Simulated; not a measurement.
# SiTe2, r2SCAN: a self-consistent calculation at fixed positions

Program: an electronic-structure code (development build), plane waves with its own PAW datasets. The cell is strained, with displaced atoms. It was generated, and needn't be a real material.

## Input

Lengths are in Å, energies in eV and positions fractional. Keys for the starting density, mixing and convergence are left out.

```yaml
crystal:
  lattice:
    - [4.270156, 0.000496, -0.035329]
    - [-2.134648, 3.707733, 0.056904]
    - [-0.055388, 0.071034, 6.481737]
  atoms:
    - { symbol: Si, position: [0.016734, 0.023158, 0.004899] }
    - { symbol: Te, position: [0.301235, 0.585894, 0.2784] }
    - { symbol: Te, position: [0.668811, 0.372185, 0.716777] }
kpoints:
  mp_grid: { grid: [5, 5, 3], shift: [0.5, 0.5, 0.0] }
magnetization:
  spin_polarized: false
scf:
  occupations: { method: fermi_dirac }
  lower_state_search: "off"
hamiltonian:
  pseudopotentials: { kind: paw }
  xc: r2scan
basis:
  ecutwfc: 500
```

## Result

- Free energy: -14627.3312 eV per cell, -4875.7771 eV per atom (its zero depends on the PAW datasets)
- Energy extrapolated to zero smearing: -14627.2853 eV per cell
- Valence electrons: 36
- k-points at the start of the run: 38
- Spin: not polarised

Electrons near each atom are the smooth valence density's integral over a sphere (radii in Å: Si 1.40, Te 1.40). The spheres may overlap, only waves up to 11 Å⁻¹ are summed, and the values aren't ionic charges.

| Atom | Electrons |
|---|---|
| Si 1 | 2.70 |
| Te 2 | 13.93 |
| Te 3 | 13.89 |

Long-wave Fourier components of the smooth valence density, as its integral over the cell times exp(-iG·r), in electrons:

| h k l | d, Å | Re | Im |
|---|---|---|---|
| 0 0 1 | 6.480 | -2.43 | -0.16 |
| 0 1 0 | 3.707 | -15.5 | -2.47 |
| 1 0 0 | 3.701 | -7.24 | -0.98 |
| 1 -1 0 | 3.699 | -3.96 | 0.27 |
| 1 -1 -1 | 3.248 | -16.8 | 1.03 |
| 0 1 1 | 3.248 | 16.2 | 2.05 |
| 0 0 2 | 3.240 | -17.3 | -0.62 |
| 1 0 -1 | 3.219 | 20.3 | 1.43 |
| 1 0 1 | 3.208 | -15.0 | -1.92 |
| 0 1 -1 | 3.188 | -7.90 | -1.20 |
| 1 -1 1 | 3.178 | 20.6 | -0.43 |
| 1 -1 -2 | 2.469 | 9.56 | -0.58 |
| 0 1 2 | 2.466 | 7.81 | 1.11 |
| 1 0 -2 | 2.442 | 0.82 | 0.01 |

This state isn't known to be the ground state.
